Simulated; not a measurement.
# S8Li4Sr4, r2SCAN: a self-consistent calculation at fixed positions

Program: an electronic-structure code (development build), plane waves with its own PAW datasets. The cell is a known structure type with other elements put in, at an estimated volume. It was generated, and needn't be a real material.

## Input

Lengths are in Å, energies in eV and positions fractional. Keys for the starting density, mixing and convergence are left out.

```yaml
crystal:
  lattice:
    - [6.294518, 0.0, 0.0]
    - [0.0, 8.724403, 0.0]
    - [-1.36449, 0.0, 6.742803]
  atoms:
    - { symbol: S, position: [0.4553, 0.25492, 0.3115] }
    - { symbol: S, position: [0.0447, 0.75492, 0.6885] }
    - { symbol: S, position: [0.5447, 0.74508, 0.6885] }
    - { symbol: S, position: [0.9553, 0.24508, 0.3115] }
    - { symbol: Li, position: [0.14947, 0.1651, 0.10134] }
    - { symbol: Li, position: [0.35053, 0.6651, 0.89866] }
    - { symbol: Li, position: [0.85053, 0.8349, 0.89866] }
    - { symbol: Li, position: [0.64947, 0.3349, 0.10134] }
    - { symbol: S, position: [0.30223, 0.43377, 0.81179] }
    - { symbol: S, position: [0.19777, 0.93377, 0.18821] }
    - { symbol: S, position: [0.69777, 0.56623, 0.18821] }
    - { symbol: S, position: [0.80223, 0.06623, 0.81179] }
    - { symbol: Sr, position: [0.21232, 0.57375, 0.34437] }
    - { symbol: Sr, position: [0.28768, 0.07375, 0.65563] }
    - { symbol: Sr, position: [0.78768, 0.42625, 0.65563] }
    - { symbol: Sr, position: [0.71232, 0.92625, 0.34437] }
kpoints:
  mp_grid: { grid: [3, 2, 3], shift: [0.5, 0.5, 0.5] }
magnetization:
  spin_polarized: false
scf:
  occupations: { method: fermi_dirac, width: 0.0176 }
  lower_state_search: "off"
hamiltonian:
  pseudopotentials: { kind: paw }
  xc: r2scan
basis:
  ecutwfc: 500
```

## Result

- Free energy: -22308.0957 eV per cell, -1394.2560 eV per atom (its zero depends on the PAW datasets)
- Energy extrapolated to zero smearing: -22308.0915 eV per cell
- Valence electrons: 100
- k-points at the start of the run: 5
- Spin: not polarised

Electrons near each atom are the smooth valence density's integral over a sphere (radii in Å: S 1.32, Li 1.40, Sr 1.40). The spheres may overlap, only waves up to 11 Å⁻¹ are summed, and the values aren't ionic charges.

| Atom | Electrons |
|---|---|
| S 1 | 5.22 |
| S 2 | 5.22 |
| S 3 | 5.22 |
| S 4 | 5.22 |
| Li 5 | 3.35 |
| Li 6 | 3.35 |
| Li 7 | 3.35 |
| Li 8 | 3.35 |
| S 9 | 5.26 |
| S 10 | 5.26 |
| S 11 | 5.26 |
| S 12 | 5.26 |
| Sr 13 | 7.93 |
| Sr 14 | 7.93 |
| Sr 15 | 7.93 |
| Sr 16 | 7.93 |

Long-wave Fourier components of the smooth valence density, as its integral over the cell times exp(-iG·r), in electrons:

| h k l | d, Å | Re | Im |
|---|---|---|---|
| 0 0 1 | 6.743 | -9.80 | 0.00 |
| 0 1 1 | 5.335 | -4.42 | 0.00 |
| 0 1 -1 | 5.335 | 4.42 | 0.00 |
| 1 1 0 | 5.037 | 3.01 | 0.00 |
| 1 -1 0 | 5.037 | 3.01 | 0.00 |
| 1 1 -1 | 4.391 | 4.09 | 0.00 |
| 1 -1 -1 | 4.391 | 4.09 | 0.00 |
| 0 2 0 | 4.362 | 5.99 | 0.00 |
| 1 1 1 | 3.755 | 8.95 | 0.00 |
| 1 -1 1 | 3.755 | 8.95 | 0.00 |
| 0 2 1 | 3.663 | -1.72 | 0.00 |
| 0 2 -1 | 3.663 | -1.72 | 0.00 |
| 1 2 0 | 3.562 | -12.7 | 0.00 |
| 1 -2 0 | 3.562 | 12.7 | 0.00 |

This state isn't known to be the ground state.
